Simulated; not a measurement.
# BaS2O3, r2SCAN: a self-consistent calculation at fixed positions

Program: an electronic-structure code (development build), plane waves with its own PAW datasets. The cell is a known structure type with other elements put in, then strained and with its atoms displaced. It was generated, and needn't be a real material.

## Input

Lengths are in Å, energies in eV and positions fractional. Keys for the starting density, mixing and convergence are left out.

```yaml
crystal:
  lattice:
    - [0.00195, 0.004443, 3.797618]
    - [-0.014678, -4.614465, -0.005485]
    - [5.857726, 2.323366, -1.893057]
  atoms:
    - { symbol: Ba, position: [0.55564, 0.00739, 0.007509] }
    - { symbol: S, position: [0.158135, 0.714534, 0.39507] }
    - { symbol: S, position: [0.84095, 0.335546, 0.629657] }
    - { symbol: O, position: [0.196826, 0.161487, 0.405933] }
    - { symbol: O, position: [0.73412, 0.746243, 0.57508] }
    - { symbol: O, position: [0.021229, 0.525378, 0.948113] }
kpoints:
  mp_grid: { grid: [5, 4, 3], shift: [0.0, 0.0, 0.5] }
magnetization:
  spin_polarized: false
scf:
  occupations: { method: methfessel_paxton, width: 0.0523 }
  lower_state_search: "off"
hamiltonian:
  pseudopotentials: { kind: paw }
  xc: r2scan
basis:
  ecutwfc: 500
```

## Result

- Free energy: -9476.4688 eV per cell, -1579.4115 eV per atom (its zero depends on the PAW datasets)
- Energy extrapolated to zero smearing: -9476.4684 eV per cell
- Valence electrons: 40
- k-points at the start of the run: 31
- Spin: not polarised

Electrons near each atom are the smooth valence density's integral over a sphere (radii in Å: Ba 1.40, S 1.32, O 0.95). The spheres may overlap, only waves up to 11 Å⁻¹ are summed, and the values aren't ionic charges.

| Atom | Electrons |
|---|---|
| Ba 1 | 7.30 |
| S 2 | 5.03 |
| S 3 | 5.15 |
| O 4 | 5.46 |
| O 5 | 5.43 |
| O 6 | 5.55 |

Long-wave Fourier components of the smooth valence density, as its integral over the cell times exp(-iG·r), in electrons:

| h k l | d, Å | Re | Im |
|---|---|---|---|
| 0 0 1 | 5.851 | -4.16 | 1.38 |
| 0 1 -1 | 4.302 | 0.82 | 3.29 |
| 0 1 0 | 4.284 | 0.13 | 1.84 |
| 1 0 0 | 3.613 | 5.28 | 1.02 |
| 1 0 -1 | 3.611 | 5.02 | 0.05 |
| 0 1 -2 | 2.988 | -1.56 | 2.32 |
| 0 1 1 | 2.970 | -2.76 | -4.06 |
| 1 -1 0 | 2.936 | -3.56 | -0.48 |
| 1 1 -1 | 2.929 | -3.44 | 7.60 |
| 0 0 2 | 2.926 | 11.3 | 2.67 |
| 1 0 1 | 2.723 | -7.17 | 0.76 |
| 1 0 -2 | 2.720 | -9.47 | -3.37 |
| 1 -1 1 | 2.629 | -11.4 | -0.21 |
| 1 1 -2 | 2.623 | -7.32 | 1.72 |

This state isn't known to be the ground state.
